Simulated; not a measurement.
# Ca2Ni2Ge2H2, PBE: a self-consistent calculation at fixed positions

Program: an electronic-structure code (development build), plane waves with its own PAW datasets. The cell matches entry 4118244 of the Crystallography Open Database, at 0.992 times its volume per atom.

## Input

Lengths are in Å, energies in eV and positions fractional. Keys for the starting density, mixing and convergence are left out.

```yaml
crystal:
  lattice:
    - [3.992669, 0.0, 0.0]
    - [0.0, 3.992669, 0.0]
    - [0.0, 0.0, 7.743442]
  atoms:
    - { symbol: Ca, position: [0.25, 0.25, 0.1507] }
    - { symbol: Ca, position: [0.75, 0.75, 0.8493] }
    - { symbol: Ni, position: [0.75, 0.25, 0.5] }
    - { symbol: Ni, position: [0.25, 0.75, 0.5] }
    - { symbol: Ge, position: [0.25, 0.25, 0.6605] }
    - { symbol: Ge, position: [0.75, 0.75, 0.3395] }
    - { symbol: H, position: [0.75, 0.25, 0.0] }
    - { symbol: H, position: [0.25, 0.75, 0.0] }
kpoints:
  mp_grid: { grid: [5, 5, 3], shift: [0.0, 0.0, 0.5] }
magnetization:
  spin_polarized: false
scf:
  occupations: { method: fermi_dirac }
  lower_state_search: "off"
hamiltonian:
  pseudopotentials: { kind: paw }
  xc: pbe
basis:
  ecutwfc: 420
```

## Result

- Free energy: -23939.1143 eV per cell, -2992.3893 eV per atom (its zero depends on the PAW datasets)
- Energy extrapolated to zero smearing: -23939.0590 eV per cell
- Valence electrons: 86
- k-points at the start of the run: 12
- Spin: not polarised

Electrons near each atom are the smooth valence density's integral over a sphere (radii in Å: Ca 1.40, Ni 1.38, Ge 1.40, H 0.66). The spheres may overlap, only waves up to 11 Å⁻¹ are summed, and the values aren't ionic charges.

| Atom | Electrons |
|---|---|
| Ca 1 | 8.48 |
| Ca 2 | 8.48 |
| Ni 3 | 17.76 |
| Ni 4 | 17.76 |
| Ge 5 | 13.13 |
| Ge 6 | 13.13 |
| H 7 | 0.66 |
| H 8 | 0.66 |

Long-wave Fourier components of the smooth valence density, as its integral over the cell times exp(-iG·r), in electrons:

| h k l | d, Å | Re | Im |
|---|---|---|---|
| 0 0 1 | 7.743 | -36.0 | 0.00 |
| 0 0 2 | 3.872 | 18.1 | 0.00 |
| 0 1 1 | 3.549 | 7.53 | 0.00 |
| 0 1 -1 | 3.549 | -7.53 | 0.00 |
| 1 0 1 | 3.549 | 7.53 | 0.00 |
| 1 0 -1 | 3.549 | -7.53 | 0.00 |
| 1 1 0 | 2.823 | -1.40 | 0.00 |
| 1 -1 0 | 2.823 | 1.40 | 0.00 |
| 0 1 2 | 2.780 | -26.6 | 0.00 |
| 0 1 -2 | 2.780 | 26.6 | 0.00 |
| 1 0 2 | 2.780 | -26.6 | 0.00 |
| 1 0 -2 | 2.780 | 26.6 | 0.00 |
| 1 1 1 | 2.652 | -20.4 | 0.00 |
| 1 1 -1 | 2.652 | -20.4 | 0.00 |

This state isn't known to be the ground state.
